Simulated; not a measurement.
# Gd2Ru4Si2C2, PBE: a self-consistent calculation at fixed positions

Program: an electronic-structure code (development build), plane waves with its own PAW datasets. The cell matches entry 4001092 of the Crystallography Open Database, at 1.002 times its volume per atom.

## Input

Lengths are in Å, energies in eV and positions fractional. Keys for the starting density, mixing and convergence are left out.

```yaml
crystal:
  lattice:
    - [1.91627596, 5.53818761, 0.0]
    - [1.91627596, -5.53818761, 0.0]
    - [0.0, 0.0, -7.16176868]
  atoms:
    - { symbol: Gd, position: [0.04809, 0.95191, 0.75], spin: 7.0 }
    - { symbol: Gd, position: [0.95191, 0.04809, 0.25], spin: -7.0 }
    - { symbol: Ru, position: [0.66488, 0.33512, 0.44238], spin: 2.0 }
    - { symbol: Ru, position: [0.33512, 0.66488, 0.94238], spin: -2.0 }
    - { symbol: Ru, position: [0.33512, 0.66488, 0.55762], spin: 2.0 }
    - { symbol: Ru, position: [0.66488, 0.33512, 0.05762], spin: -2.0 }
    - { symbol: Si, position: [0.76927, 0.23073, 0.75] }
    - { symbol: Si, position: [0.23073, 0.76927, 0.25] }
    - { symbol: C, position: [0.5, 0.5, 0.0] }
    - { symbol: C, position: [0.5, 0.5, 0.5] }
kpoints:
  mp_grid: { grid: [5, 5, 3], shift: [0.0, 0.0, 0.5] }
magnetization:
  spin_polarized: true
scf:
  occupations: { method: fermi_dirac }
hamiltonian:
  pseudopotentials: { kind: paw }
  xc: pbe
basis:
  ecutwfc: 420
```

## Result

- Free energy: -43958.7526 eV per cell, -4395.8753 eV per atom (its zero depends on the PAW datasets)
- Energy extrapolated to zero smearing: -43958.6559 eV per cell
- Valence electrons: 116
- k-points at the start of the run: 24
- Spin: collinear
- Total spin moment of the cell: about 0.0 μB

Electrons near each atom are the smooth valence density's integral over a sphere (radii in Å: Gd 1.40, Ru 1.40, Si 1.40, C 1.06). The spheres may overlap, only waves up to 11 Å⁻¹ are summed, and the values aren't ionic charges. The spin moments are the program's own, from other spheres that don't overlap.

| Atom | Electrons | Spin moment, μB |
|---|---|---|
| Gd 1 | 15.74 | 6.89 |
| Gd 2 | 15.74 | -6.89 |
| Ru 3 | 15.60 | 0.00 |
| Ru 4 | 15.60 | 0.00 |
| Ru 5 | 15.60 | 0.00 |
| Ru 6 | 15.60 | 0.00 |
| Si 7 | 3.91 | -0.01 |
| Si 8 | 3.91 | 0.01 |
| C 9 | 4.03 | 0.00 |
| C 10 | 4.03 | 0.00 |

Long-wave Fourier components of the smooth valence density, as its integral over the cell times exp(-iG·r), in electrons:

| h k l | d, Å | Re | Im |
|---|---|---|---|
| 1 -1 0 | 5.538 | -0.36 | 0.00 |
| 1 -1 1 | 4.381 | -1.30 | 0.00 |
| 1 -1 -1 | 4.381 | 1.30 | 0.00 |
| 1 0 0 | 3.622 | -5.04 | 0.00 |
| 0 1 0 | 3.622 | -5.04 | 0.00 |
| 0 0 2 | 3.581 | 11.6 | 0.00 |
| 1 0 1 | 3.232 | 16.4 | 0.00 |
| 1 0 -1 | 3.232 | -16.4 | 0.00 |
| 0 1 1 | 3.232 | -16.4 | 0.00 |
| 0 1 -1 | 3.232 | 16.4 | 0.00 |
| 1 -1 2 | 3.007 | -24.3 | 0.00 |
| 1 -1 -2 | 3.007 | -24.3 | 0.00 |
| 2 -2 0 | 2.769 | -6.88 | 0.00 |
| 2 -1 0 | 2.659 | 41.0 | 0.00 |

This state isn't known to be the ground state.
